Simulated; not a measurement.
# Au2Rh2O6, PBE: a self-consistent calculation at fixed positions

Program: an electronic-structure code (development build), plane waves with its own PAW datasets. The cell is a known structure type with other elements put in, then strained and with its atoms displaced. It was generated, and needn't be a real material.

## Input

Lengths are in Å, energies in eV and positions fractional. Keys for the starting density, mixing and convergence are left out.

```yaml
crystal:
  lattice:
    - [-0.011822, 5.078341, 0.010947]
    - [2.551648, -2.537372, 3.540914]
    - [2.538289, 2.525461, -3.525249]
  atoms:
    - { symbol: Au, position: [0.977266, 0.982011, 0.003101] }
    - { symbol: Au, position: [0.469292, 0.479576, 0.501936] }
    - { symbol: Rh, position: [0.255585, 0.741716, 0.20125] }
    - { symbol: Rh, position: [0.749662, 0.191297, 0.706032] }
    - { symbol: O, position: [0.199075, 0.232036, 0.305949] }
    - { symbol: O, position: [0.293237, 0.79108, 0.726878] }
    - { symbol: O, position: [0.744702, 0.717406, 0.677385] }
    - { symbol: O, position: [0.678242, 0.168696, 0.253911] }
    - { symbol: O, position: [0.235563, 0.337921, 0.801654] }
    - { symbol: O, position: [0.754867, 0.679487, 0.196962] }
kpoints:
  mp_grid: { grid: [4, 4, 4], shift: [0.5, 0.0, 0.0] }
magnetization:
  spin_polarized: false
scf:
  occupations: { method: fermi_dirac, width: 0.1228 }
  lower_state_search: "off"
hamiltonian:
  pseudopotentials: { kind: paw }
  xc: pbe
basis:
  ecutwfc: 420
```

## Result

- Free energy: -42473.8497 eV per cell, -4247.3850 eV per atom (its zero depends on the PAW datasets)
- Energy extrapolated to zero smearing: -42473.5399 eV per cell
- Valence electrons: 108
- k-points at the start of the run: 32
- Spin: not polarised

Electrons near each atom are the smooth valence density's integral over a sphere (radii in Å: Au 1.40, Rh 1.40, O 0.95). The spheres may overlap, only waves up to 11 Å⁻¹ are summed, and the values aren't ionic charges.

| Atom | Electrons |
|---|---|
| Au 1 | 19.68 |
| Au 2 | 21.79 |
| Rh 3 | 16.16 |
| Rh 4 | 16.11 |
| O 5 | 6.10 |
| O 6 | 5.96 |
| O 7 | 6.09 |
| O 8 | 5.96 |
| O 9 | 6.19 |
| O 10 | 6.00 |

Long-wave Fourier components of the smooth valence density, as its integral over the cell times exp(-iG·r), in electrons:

| h k l | d, Å | Re | Im |
|---|---|---|---|
| 0 1 0 | 4.139 | 2.61 | 1.38 |
| 1 0 0 | 4.135 | -1.81 | -0.67 |
| 0 0 1 | 4.126 | -1.10 | -0.26 |
| 1 -1 1 | 4.117 | -7.27 | -1.21 |
| 1 -1 0 | 3.603 | 10.8 | 7.86 |
| 1 0 1 | 3.587 | 11.9 | -3.04 |
| 0 1 -1 | 3.538 | 10.1 | 7.48 |
| 0 1 1 | 2.545 | 26.4 | 7.69 |
| 2 -1 1 | 2.539 | 29.5 | 2.82 |
| 1 1 0 | 2.526 | 27.4 | 7.82 |
| 1 0 -1 | 2.526 | 28.8 | -1.59 |
| 1 -2 1 | 2.524 | 31.4 | -5.07 |
| 1 -1 2 | 2.512 | 29.4 | 5.70 |
| 1 -2 0 | 2.170 | -14.0 | 1.66 |

This state isn't known to be the ground state.
